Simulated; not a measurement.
# Ba2FeMoO6, a composed functional: a self-consistent calculation at fixed positions

Program: an electronic-structure code (development build), plane waves with its own PAW datasets. The cell matches entry 1533033 of the Crystallography Open Database, at 0.980 times its volume per atom.

## Input

Lengths are in Å, energies in eV and positions fractional. Keys for the starting density, mixing and convergence are left out.

```yaml
crystal:
  lattice:
    - [0.0, 4.00762141, 4.00762141]
    - [4.00762141, 0.0, 4.00762141]
    - [4.00762141, 4.00762141, 0.0]
  atoms:
    - { symbol: Ba, position: [0.25, 0.25, 0.25] }
    - { symbol: Ba, position: [0.75, 0.75, 0.75] }
    - { symbol: Fe, position: [0.5, 0.5, 0.5] }
    - { symbol: Mo, position: [0.0, 0.0, 0.0] }
    - { symbol: O, position: [0.7568, 0.2432, 0.2432] }
    - { symbol: O, position: [0.2432, 0.7568, 0.2432] }
    - { symbol: O, position: [0.2432, 0.7568, 0.7568] }
    - { symbol: O, position: [0.7568, 0.2432, 0.7568] }
    - { symbol: O, position: [0.2432, 0.2432, 0.7568] }
    - { symbol: O, position: [0.7568, 0.7568, 0.2432] }
kpoints:
  mp_grid: { grid: [4, 4, 4], shift: [0.0, 0.0, 0.0] }
magnetization:
  spin_polarized: false
scf:
  occupations: { method: gaussian, width: 0.0856 }
  lower_state_search: "off"
hamiltonian:
  pseudopotentials: { kind: paw }
  xc: { exchange: r2scan, correlation: pbesol }
basis:
  ecutwfc: 500
```

## Result

- Free energy: -24843.1897 eV per cell, -2484.3190 eV per atom (its zero depends on the PAW datasets)
- Energy extrapolated to zero smearing: -24843.1897 eV per cell
- Valence electrons: 86
- k-points at the start of the run: 8
- Spin: not polarised

Electrons near each atom are the smooth valence density's integral over a sphere (radii in Å: Ba 1.40, Fe 1.40, Mo 1.40, O 0.95). The spheres may overlap, only waves up to 11 Å⁻¹ are summed, and the values aren't ionic charges.

| Atom | Electrons |
|---|---|
| Ba 1 | 7.41 |
| Ba 2 | 7.41 |
| Fe 3 | 15.81 |
| Mo 4 | 13.46 |
| O 5 | 5.76 |
| O 6 | 5.76 |
| O 7 | 5.76 |
| O 8 | 5.76 |
| O 9 | 5.76 |
| O 10 | 5.76 |

Long-wave Fourier components of the smooth valence density, as its integral over the cell times exp(-iG·r), in electrons:

| h k l | d, Å | Re | Im |
|---|---|---|---|
| 0 0 1 | 4.628 | -1.84 | 0.00 |
| 0 1 0 | 4.628 | -1.84 | 0.00 |
| 1 0 0 | 4.628 | -1.84 | 0.00 |
| 1 1 1 | 4.628 | -1.84 | 0.00 |
| 0 1 1 | 4.008 | 22.3 | 0.00 |
| 1 0 1 | 4.008 | 22.3 | 0.00 |
| 1 1 0 | 4.008 | 22.3 | 0.00 |
| 0 1 -1 | 2.834 | 15.4 | 0.00 |
| 1 0 -1 | 2.834 | 15.4 | 0.00 |
| 1 1 2 | 2.834 | 15.4 | 0.00 |
| 1 2 1 | 2.834 | 15.4 | 0.00 |
| 1 -1 0 | 2.834 | 15.4 | 0.00 |
| 2 1 1 | 2.834 | 15.4 | 0.00 |
| 1 1 -1 | 2.417 | -4.45 | 0.00 |

This state isn't known to be the ground state.
